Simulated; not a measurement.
# K2Se6, PBE: a self-consistent calculation at fixed positions

Program: an electronic-structure code (development build), plane waves with its own PAW datasets. The cell is a known structure type with other elements put in, then strained and with its atoms displaced. It was generated, and needn't be a real material.

## Input

Lengths are in Å, energies in eV and positions fractional. Keys for the starting density, mixing and convergence are left out.

```yaml
crystal:
  lattice:
    - [7.394253, 0.042449, 0.003544]
    - [0.042449, 7.593027, 0.025062]
    - [0.002069, 0.014629, 4.29712]
  atoms:
    - { symbol: K, position: [0.980845, 0.988271, 0.963264] }
    - { symbol: K, position: [0.505687, 0.502639, 0.001326] }
    - { symbol: Se, position: [0.207413, 0.702211, 0.465271] }
    - { symbol: Se, position: [0.698176, 0.814537, 0.503797] }
    - { symbol: Se, position: [0.793198, 0.319436, 0.515267] }
    - { symbol: Se, position: [0.315868, 0.154642, 0.530068] }
    - { symbol: Se, position: [0.001212, 0.500544, 0.182951] }
    - { symbol: Se, position: [0.506074, 0.997219, 0.875918] }
kpoints:
  mp_grid: { grid: [3, 3, 4], shift: [0.5, 0.5, 0.0] }
magnetization:
  spin_polarized: false
scf:
  occupations: { method: fermi_dirac }
  lower_state_search: "off"
hamiltonian:
  pseudopotentials: { kind: paw }
  xc: pbe
basis:
  ecutwfc: 420
```

## Result

- Free energy: -35892.9081 eV per cell, -4486.6135 eV per atom (its zero depends on the PAW datasets)
- Energy extrapolated to zero smearing: -35892.7964 eV per cell
- Valence electrons: 114
- k-points at the start of the run: 19
- Spin: not polarised

Electrons near each atom are the smooth valence density's integral over a sphere (radii in Å: K 1.40, Se 1.40). The spheres may overlap, only waves up to 11 Å⁻¹ are summed, and the values aren't ionic charges.

| Atom | Electrons |
|---|---|
| K 1 | 7.83 |
| K 2 | 7.83 |
| Se 3 | 14.80 |
| Se 4 | 14.81 |
| Se 5 | 14.80 |
| Se 6 | 14.87 |
| Se 7 | 14.76 |
| Se 8 | 14.83 |

Long-wave Fourier components of the smooth valence density, as its integral over the cell times exp(-iG·r), in electrons:

| h k l | d, Å | Re | Im |
|---|---|---|---|
| 0 1 0 | 7.593 | 3.54 | 3.18 |
| 1 0 0 | 7.394 | -2.83 | 2.18 |
| 1 1 0 | 5.327 | -18.8 | -1.58 |
| 1 -1 0 | 5.267 | -23.3 | -3.30 |
| 0 0 1 | 4.297 | -24.2 | -0.07 |
| 0 2 0 | 3.796 | 5.26 | 0.97 |
| 0 1 1 | 3.750 | 5.58 | 21.7 |
| 0 1 -1 | 3.729 | -4.45 | -23.6 |
| 1 0 1 | 3.717 | -3.95 | -19.1 |
| 1 0 -1 | 3.714 | 0.90 | 19.8 |
| 2 0 0 | 3.697 | -3.18 | 1.53 |
| 1 2 0 | 3.393 | -33.4 | 2.43 |
| 1 -2 0 | 3.362 | 32.5 | -3.29 |
| 1 1 1 | 3.353 | 4.47 | 3.30 |

This state isn't known to be the ground state.
